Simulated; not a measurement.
# O6Bi2K2, r2SCAN: a self-consistent calculation at fixed positions

Program: an electronic-structure code (development build), plane waves with its own PAW datasets. The cell is disordered. It was generated, and needn't be a real material.

## Input

Lengths are in Å, energies in eV and positions fractional. Keys for the starting density, mixing and convergence are left out.

```yaml
crystal:
  lattice:
    - [4.614241, -1.408333, -1.173496]
    - [3.828924, 5.135671, -0.244579]
    - [0.226864, 0.454161, 7.028504]
  atoms:
    - { symbol: O, position: [0.828333, 0.433481, 0.37067] }
    - { symbol: O, position: [0.278962, 0.893062, 0.911079] }
    - { symbol: O, position: [0.35761, 0.559963, 0.510933] }
    - { symbol: O, position: [0.150444, 0.651589, 0.797661] }
    - { symbol: O, position: [0.6334, 0.712959, 0.468592] }
    - { symbol: O, position: [0.360073, 0.064269, 0.269194] }
    - { symbol: Bi, position: [0.688485, 0.58704, 0.823767] }
    - { symbol: Bi, position: [0.426355, 0.387985, 0.104478] }
    - { symbol: K, position: [0.925502, 0.861102, 0.190821] }
    - { symbol: K, position: [0.705606, 0.096302, 0.64447] }
kpoints:
  mp_grid: { grid: [4, 3, 3], shift: [0.0, 0.0, 0.0] }
magnetization:
  spin_polarized: false
scf:
  occupations: { method: fermi_dirac, width: 0.1046 }
  lower_state_search: "off"
hamiltonian:
  pseudopotentials: { kind: paw }
  xc: r2scan
basis:
  ecutwfc: 500
```

## Result

- Free energy: -31301.6950 eV per cell, -3130.1695 eV per atom (its zero depends on the PAW datasets)
- Energy extrapolated to zero smearing: -31301.5694 eV per cell
- Valence electrons: 84
- k-points at the start of the run: 19
- Spin: not polarised

Electrons near each atom are the smooth valence density's integral over a sphere (radii in Å: O 0.95, Bi 1.40, K 1.40). The spheres may overlap, only waves up to 11 Å⁻¹ are summed, and the values aren't ionic charges.

| Atom | Electrons |
|---|---|
| O 1 | 5.29 |
| O 2 | 5.33 |
| O 3 | 5.30 |
| O 4 | 5.42 |
| O 5 | 5.25 |
| O 6 | 5.35 |
| Bi 7 | 12.55 |
| Bi 8 | 12.60 |
| K 9 | 7.84 |
| K 10 | 7.83 |

Long-wave Fourier components of the smooth valence density, as the integral over the cell of the density times exp(-iG·r), in electrons:

| h k l | d, Å | Re | Im |
|---|---|---|---|
| 0 0 1 | 6.820 | 4.47 | 0.24 |
| 0 1 0 | 5.994 | -14.2 | 11.0 |
| 0 1 1 | 4.791 | -11.7 | -5.19 |
| 1 0 0 | 4.527 | -15.2 | 5.08 |
| 1 1 0 | 4.446 | 6.75 | 2.89 |
| 1 0 -1 | 4.299 | 6.02 | -9.97 |
| 0 1 -1 | 4.260 | 9.30 | 5.03 |
| 1 1 -1 | 4.027 | -2.61 | -0.84 |
| 1 1 1 | 3.481 | 8.33 | 8.83 |
| 0 0 2 | 3.410 | -6.24 | 3.18 |
| 1 0 1 | 3.400 | -5.32 | -8.98 |
| 1 -1 -1 | 3.128 | 12.6 | -3.52 |
| 0 1 2 | 3.127 | -18.6 | -7.88 |
| 1 0 -2 | 3.124 | -6.61 | -8.81 |

This state isn't known to be the ground state.
